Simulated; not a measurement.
# Ba2YbTaO6, RPBE: a self-consistent calculation at fixed positions

Program: an electronic-structure code (development build), plane waves with its own PAW datasets. The cell is disordered. It was generated, and needn't be a real material.

## Input

Lengths are in Å, energies in eV and positions fractional. Keys for the starting density, mixing and convergence are left out.

```yaml
crystal:
  lattice:
    - [6.064952, 0.207267, -0.324297]
    - [1.298802, 5.311747, -0.896987]
    - [-1.001265, -0.20798, 5.258108]
  atoms:
    - { symbol: Ba, position: [0.341196, 0.944532, 0.954243] }
    - { symbol: Ba, position: [0.744678, 0.235841, 0.846313] }
    - { symbol: Yb, position: [0.873582, 0.627588, 0.546274] }
    - { symbol: Ta, position: [0.404881, 0.499981, 0.276211] }
    - { symbol: O, position: [0.289723, 0.214547, 0.480491] }
    - { symbol: O, position: [0.767661, 0.694881, 0.09662] }
    - { symbol: O, position: [0.086837, 0.32453, 0.227113] }
    - { symbol: O, position: [0.146896, 0.407817, 0.877998] }
    - { symbol: O, position: [0.295181, 0.507657, 0.66499] }
    - { symbol: O, position: [0.769095, 0.155743, 0.31772] }
kpoints:
  mp_grid: { grid: [3, 4, 4], shift: [0.0, 0.0, 0.0] }
magnetization:
  spin_polarized: false
scf:
  occupations: { method: tetrahedron }
  lower_state_search: "off"
hamiltonian:
  pseudopotentials: { kind: paw }
  xc: rpbe
basis:
  ecutwfc: 420
```

## Result

- Free energy: -39076.5894 eV per cell, -3907.6589 eV per atom (its zero depends on the PAW datasets)
- Valence electrons: 93
- k-points at the start of the run: 26
- Spin: not polarised

Electrons near each atom are the smooth valence density's integral over a sphere (radii in Å: Ba 1.40, Yb 1.40, Ta 1.40, O 0.95). The spheres may overlap, only waves up to 11 Å⁻¹ are summed, and the values aren't ionic charges.

| Atom | Electrons |
|---|---|
| Ba 1 | 7.50 |
| Ba 2 | 7.50 |
| Yb 3 | 22.06 |
| Ta 4 | 10.86 |
| O 5 | 5.45 |
| O 6 | 5.50 |
| O 7 | 5.52 |
| O 8 | 5.55 |
| O 9 | 5.56 |
| O 10 | 5.46 |

Long-wave Fourier components of the smooth valence density, as the integral over the cell of the density times exp(-iG·r), in electrons:

| h k l | d, Å | Re | Im |
|---|---|---|---|
| 1 0 0 | 5.740 | 8.46 | 3.65 |
| 0 1 0 | 5.234 | -27.5 | -1.87 |
| 0 0 1 | 5.109 | -12.3 | -2.48 |
| 1 1 0 | 4.407 | -21.1 | 5.28 |
| 1 0 -1 | 4.228 | -9.25 | -13.3 |
| 0 1 -1 | 4.053 | 19.0 | -6.01 |
| 1 1 -1 | 3.980 | 13.5 | -2.29 |
| 1 0 1 | 3.505 | -7.86 | -1.71 |
| 1 -1 0 | 3.487 | 4.73 | -2.78 |
| 0 1 1 | 3.357 | 7.67 | -7.35 |
| 1 1 1 | 2.930 | 9.05 | -12.4 |
| 1 -1 1 | 2.895 | 2.17 | 6.11 |
| 2 0 0 | 2.870 | -17.4 | 22.8 |
| 1 -1 -1 | 2.866 | -12.3 | 21.4 |

This state isn't known to be the ground state.
